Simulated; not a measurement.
# Hg2Al2Br8, a composed functional: a self-consistent calculation at fixed positions

Program: an electronic-structure code (development build), plane waves with its own PAW datasets. The cell is a known structure type with other elements put in, then strained and with its atoms displaced. It was generated, and needn't be a real material.

## Input

Lengths are in Å, energies in eV and positions fractional. Keys for the starting density, mixing and convergence are left out.

```yaml
crystal:
  lattice:
    - [5.696666, 0.116791, 0.040971]
    - [0.116791, 5.882369, 0.009181]
    - [0.075799, 0.016986, 10.501209]
  atoms:
    - { symbol: Hg, position: [0.497568, 0.487005, 0.495905] }
    - { symbol: Hg, position: [0.529564, 0.514761, 0.968818] }
    - { symbol: Al, position: [0.480276, 0.962009, 0.255608] }
    - { symbol: Al, position: [0.036646, 0.544809, 0.747045] }
    - { symbol: Br, position: [0.742331, 0.211644, 0.375328] }
    - { symbol: Br, position: [0.19295, 0.249157, 0.612825] }
    - { symbol: Br, position: [0.289641, 0.746268, 0.371585] }
    - { symbol: Br, position: [0.791097, 0.805826, 0.639324] }
    - { symbol: Br, position: [0.808594, 0.784688, 0.119865] }
    - { symbol: Br, position: [0.222906, 0.742986, 0.880354] }
    - { symbol: Br, position: [0.257922, 0.205935, 0.139919] }
    - { symbol: Br, position: [0.729043, 0.270749, 0.907104] }
kpoints:
  mp_grid: { grid: [3, 3, 2], shift: [0.0, 0.5, 0.5] }
magnetization:
  spin_polarized: false
scf:
  occupations: { method: fermi_dirac, width: 0.0535 }
  lower_state_search: "off"
hamiltonian:
  pseudopotentials: { kind: paw }
  xc: { exchange: { slater: 0.89, rpbe: 0.11 }, correlation: vwn5 }
basis:
  ecutwfc: 420
```

## Result

- Free energy: -49841.8036 eV per cell, -4153.4836 eV per atom (its zero depends on the PAW datasets)
- Energy extrapolated to zero smearing: -49841.7738 eV per cell
- Valence electrons: 102
- k-points at the start of the run: 9
- Spin: not polarised

Electrons near each atom are the smooth valence density's integral over a sphere (radii in Å: Hg 1.40, Al 1.40, Br 1.40). The spheres may overlap, only waves up to 11 Å⁻¹ are summed, and the values aren't ionic charges.

| Atom | Electrons |
|---|---|
| Hg 1 | 18.91 |
| Hg 2 | 19.38 |
| Al 3 | 2.56 |
| Al 4 | 2.37 |
| Br 5 | 6.18 |
| Br 6 | 6.14 |
| Br 7 | 6.44 |
| Br 8 | 6.09 |
| Br 9 | 6.06 |
| Br 10 | 6.35 |
| Br 11 | 6.15 |
| Br 12 | 7.32 |

Long-wave Fourier components of the smooth valence density, as its integral over the cell times exp(-iG·r), in electrons:

| h k l | d, Å | Re | Im |
|---|---|---|---|
| 0 0 1 | 10.500 | 0.27 | 1.70 |
| 0 1 0 | 5.879 | -29.7 | 0.95 |
| 1 0 0 | 5.693 | -30.6 | 2.52 |
| 0 0 2 | 5.250 | 30.4 | 6.84 |
| 0 1 1 | 5.136 | -2.21 | -3.98 |
| 0 1 -1 | 5.123 | 1.14 | 11.2 |
| 1 0 1 | 5.035 | -0.34 | 6.89 |
| 1 0 -1 | 4.975 | 1.94 | 1.71 |
| 1 1 0 | 4.175 | 29.5 | 1.03 |
| 1 -1 0 | 4.010 | 28.0 | -2.25 |
| 0 1 2 | 3.921 | -30.2 | -11.8 |
| 0 1 -2 | 3.910 | -28.1 | 7.17 |
| 1 1 1 | 3.896 | -0.56 | -2.17 |
| 1 0 2 | 3.887 | -29.2 | -7.21 |

This state isn't known to be the ground state.
